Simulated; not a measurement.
# Pd3Tl3Nd3, PBE: a self-consistent calculation at fixed positions

Program: an electronic-structure code (development build), plane waves with its own PAW datasets. The cell is strained, with displaced atoms. It was generated, and needn't be a real material.

## Input

Lengths are in Å, energies in eV and positions fractional. Keys for the starting density, mixing and convergence are left out.

```yaml
crystal:
  lattice:
    - [3.824966, 6.599867, -0.008664]
    - [-3.76095, 6.562907, 0.001795]
    - [-0.005225, -0.001981, 3.881967]
  atoms:
    - { symbol: Pd, position: [0.002726, 0.996234, 0.501493] }
    - { symbol: Tl, position: [0.243055, 0.756512, 0.013562] }
    - { symbol: Tl, position: [0.757517, 0.002239, 0.009165] }
    - { symbol: Tl, position: [0.997131, 0.24194, 0.008281] }
    - { symbol: Nd, position: [0.584692, 0.416255, 0.507971] }
    - { symbol: Nd, position: [0.418934, 0.000508, 0.496271] }
    - { symbol: Nd, position: [0.002945, 0.584967, 0.502643] }
    - { symbol: Pd, position: [0.324246, 0.329282, 0.000789] }
    - { symbol: Pd, position: [0.659237, 0.669715, 0.996356] }
kpoints:
  mp_grid: { grid: [3, 3, 5], shift: [0.5, 0.0, 0.5] }
magnetization:
  spin_polarized: false
scf:
  occupations: { method: fermi_dirac }
  lower_state_search: "off"
hamiltonian:
  pseudopotentials: { kind: paw }
  xc: pbe
basis:
  ecutwfc: 420
```

## Result

- Free energy: -77243.9880 eV per cell, -8582.6653 eV per atom (its zero depends on the PAW datasets)
- Energy extrapolated to zero smearing: -77243.0921 eV per cell
- Valence electrons: 135
- k-points at the start of the run: 23
- Spin: not polarised

Electrons near each atom are the smooth valence density's integral over a sphere (radii in Å: Pd 1.40, Tl 1.40, Nd 1.40). The spheres may overlap, only waves up to 11 Å⁻¹ are summed, and the values aren't ionic charges.

| Atom | Electrons |
|---|---|
| Pd 1 | 17.60 |
| Tl 2 | 11.54 |
| Tl 3 | 11.53 |
| Tl 4 | 11.53 |
| Nd 5 | 11.59 |
| Nd 6 | 11.61 |
| Nd 7 | 11.59 |
| Pd 8 | 17.39 |
| Pd 9 | 17.38 |

Long-wave Fourier components of the smooth valence density, as its integral over the cell times exp(-iG·r), in electrons:

| h k l | d, Å | Re | Im |
|---|---|---|---|
| 1 0 0 | 6.600 | 3.83 | -0.91 |
| 1 1 0 | 6.581 | 3.45 | -0.41 |
| 0 1 0 | 6.545 | 4.41 | 0.23 |
| 0 0 1 | 3.882 | 14.2 | -0.95 |
| 2 1 0 | 3.814 | 23.4 | 2.60 |
| 1 -1 0 | 3.793 | 22.2 | 1.62 |
| 1 2 0 | 3.782 | 22.4 | 2.45 |
| 1 0 -1 | 3.350 | -10.6 | 0.22 |
| 1 1 -1 | 3.345 | -12.0 | -0.77 |
| 1 1 1 | 3.342 | -11.6 | -1.32 |
| 1 0 1 | 3.342 | -12.1 | -0.79 |
| 0 1 1 | 3.341 | -11.0 | -1.58 |
| 0 1 -1 | 3.336 | -11.1 | 0.59 |
| 2 0 0 | 3.300 | 6.95 | -1.86 |

This state isn't known to be the ground state.
